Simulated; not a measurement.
# BaNiY2O5, a composed functional: a self-consistent calculation at fixed positions

Program: an electronic-structure code (development build), plane waves with its own PAW datasets. The cell is a slab in vacuum. It was generated, and needn't be a real material.

## Input

Lengths are in Å, energies in eV and positions fractional. Keys for the starting density, mixing and convergence are left out.

```yaml
crystal:
  lattice:
    - [6.313236, 0.0, 0.0]
    - [0.890558, -3.619877, 0.0]
    - [0.0, 0.0, 21.50604682]
  atoms:
    - { symbol: Ba, position: [0.002714, 0.98376, 0.39523768] }
    - { symbol: Ni, position: [0.231485, 0.34624, 0.51458485] }
    - { symbol: "Y", position: [0.922996, 0.024221, 0.56046541] }
    - { symbol: "Y", position: [0.547331, 0.711455, 0.4646461] }
    - { symbol: O, position: [0.388931, 0.29836, 0.41610364] }
    - { symbol: O, position: [0.574279, 0.182547, 0.5314558] }
    - { symbol: O, position: [0.110368, 0.41131, 0.60476232] }
    - { symbol: O, position: [0.92474, 0.530983, 0.48592126] }
    - { symbol: O, position: [0.243581, 0.847179, 0.50873555] }
kpoints:
  mp_grid: { grid: [3, 5, 1], shift: [0.5, 0.0, 0.0] }
magnetization:
  spin_polarized: false
scf:
  occupations: { method: fermi_dirac }
  lower_state_search: "off"
hamiltonian:
  pseudopotentials: { kind: paw }
  xc: { exchange: { pbe: 0.57, rpbe: 0.43 }, correlation: pbesol }
efield:
  axis: 3
  dipole_correction: true
basis:
  ecutwfc: 420
```

## Result

- Free energy: -22383.2287 eV per cell, -2487.0254 eV per atom (its zero depends on the PAW datasets)
- Energy extrapolated to zero smearing: -22383.1283 eV per cell
- Valence electrons: 80
- k-points at the start of the run: 8
- Spin: not polarised

Electrons near each atom are the smooth valence density's integral over a sphere (radii in Å: Ba 1.40, Ni 1.38, Y 1.40, O 0.95). The spheres may overlap, only waves up to 11 Å⁻¹ are summed, and the values aren't ionic charges.

| Atom | Electrons |
|---|---|
| Ba 1 | 7.37 |
| Ni 2 | 18.28 |
| Y 3 | 8.98 |
| Y 4 | 9.12 |
| O 5 | 5.57 |
| O 6 | 5.66 |
| O 7 | 5.53 |
| O 8 | 5.68 |
| O 9 | 5.82 |

Long-wave Fourier components of the smooth valence density, as its integral over the cell times exp(-iG·r), in electrons:

| h k l | d, Å | Re | Im |
|---|---|---|---|
| 0 0 1 | 21.506 | -73.7 | -0.98 |
| 0 0 2 | 10.753 | 57.6 | 0.34 |
| 0 0 3 | 7.169 | -38.1 | 2.12 |
| 1 0 0 | 6.130 | 8.60 | -18.0 |
| 1 0 1 | 5.896 | -5.39 | 21.0 |
| 1 0 -1 | 5.896 | -7.50 | 13.0 |
| 0 0 4 | 5.377 | 21.7 | -5.39 |
| 1 0 2 | 5.326 | -0.54 | -21.7 |
| 1 0 -2 | 5.326 | 2.99 | -6.77 |
| 1 0 3 | 4.659 | 6.28 | 20.6 |
| 1 0 -3 | 4.659 | 1.99 | 1.39 |
| 0 0 5 | 4.301 | -12.0 | 8.20 |
| 1 0 4 | 4.042 | -9.47 | -18.5 |
| 1 0 -4 | 4.042 | -4.33 | 1.05 |

This state isn't known to be the ground state.
